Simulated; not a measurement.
# O8Zn4Sr4, a composed functional: a self-consistent calculation at fixed positions

Program: an electronic-structure code (development build), plane waves with its own PAW datasets. The cell is strained, with displaced atoms. It was generated, and needn't be a real material.

## Input

Lengths are in Å, energies in eV and positions fractional. Keys for the starting density, mixing and convergence are left out.

```yaml
crystal:
  lattice:
    - [3.377299, 0.022008, 0.073126]
    - [0.038366, 5.913801, 0.027999]
    - [0.248192, 0.054511, 11.138287]
  atoms:
    - { symbol: O, position: [0.297906, 0.241664, 0.460535] }
    - { symbol: O, position: [0.79798, 0.250807, 0.957972] }
    - { symbol: O, position: [0.763427, 0.736371, 0.531582] }
    - { symbol: O, position: [0.253924, 0.723115, 0.032891] }
    - { symbol: Zn, position: [0.269382, 0.781963, 0.624266] }
    - { symbol: Zn, position: [0.76461, 0.668612, 0.126227] }
    - { symbol: Zn, position: [0.751935, 0.204638, 0.365829] }
    - { symbol: Zn, position: [0.273314, 0.316857, 0.849603] }
    - { symbol: O, position: [0.244699, 0.046642, 0.746312] }
    - { symbol: O, position: [0.741113, 0.466949, 0.248658] }
    - { symbol: O, position: [0.743255, 0.961047, 0.255115] }
    - { symbol: O, position: [0.26146, 0.543173, 0.771866] }
    - { symbol: Sr, position: [0.271656, 0.172443, 0.123371] }
    - { symbol: Sr, position: [0.767201, 0.322762, 0.627089] }
    - { symbol: Sr, position: [0.714224, 0.804448, 0.86323] }
    - { symbol: Sr, position: [0.226779, 0.703916, 0.372616] }
kpoints:
  mp_grid: { grid: [5, 3, 2], shift: [0.5, 0.5, 0.0] }
magnetization:
  spin_polarized: false
scf:
  occupations: { method: fermi_dirac }
  lower_state_search: "off"
hamiltonian:
  pseudopotentials: { kind: paw }
  xc: { exchange: { pbe: 0.39, rpw86: 0.61 }, correlation: lyp }
basis:
  ecutwfc: 420
```

## Result

- Free energy: -32200.1590 eV per cell, -2012.5099 eV per atom (its zero depends on the PAW datasets)
- Energy extrapolated to zero smearing: -32200.1590 eV per cell
- Valence electrons: 136
- k-points at the start of the run: 16
- Spin: not polarised

Electrons near each atom are the smooth valence density's integral over a sphere (radii in Å: O 0.95, Zn 1.40, Sr 1.40). The spheres may overlap, only waves up to 11 Å⁻¹ are summed, and the values aren't ionic charges.

| Atom | Electrons |
|---|---|
| O 1 | 5.68 |
| O 2 | 5.63 |
| O 3 | 5.69 |
| O 4 | 5.65 |
| Zn 5 | 11.60 |
| Zn 6 | 11.93 |
| Zn 7 | 12.02 |
| Zn 8 | 12.77 |
| O 9 | 5.69 |
| O 10 | 5.75 |
| O 11 | 5.70 |
| O 12 | 5.91 |
| Sr 13 | 8.11 |
| Sr 14 | 8.14 |
| Sr 15 | 8.17 |
| Sr 16 | 8.16 |

Long-wave Fourier components of the smooth valence density, as the integral over the cell of the density times exp(-iG·r), in electrons:

| h k l | d, Å | Re | Im |
|---|---|---|---|
| 0 0 1 | 11.130 | -0.70 | 1.10 |
| 0 1 0 | 5.913 | -5.05 | 0.66 |
| 0 0 2 | 5.565 | -8.12 | 2.05 |
| 0 1 1 | 5.242 | -3.50 | -1.84 |
| 0 1 -1 | 5.202 | -3.54 | 1.70 |
| 0 1 2 | 4.071 | 20.7 | 4.39 |
| 0 1 -2 | 4.034 | -21.2 | 1.78 |
| 0 0 3 | 3.710 | -3.36 | -2.88 |
| 1 0 0 | 3.375 | -2.39 | 0.07 |
| 1 0 1 | 3.269 | 26.8 | -1.98 |
| 1 0 -1 | 3.191 | -25.5 | 1.71 |
| 0 1 3 | 3.156 | 3.24 | 0.07 |
| 0 1 -3 | 3.130 | 8.88 | 0.04 |
| 0 2 0 | 2.957 | -39.2 | -5.53 |

This state isn't known to be the ground state.
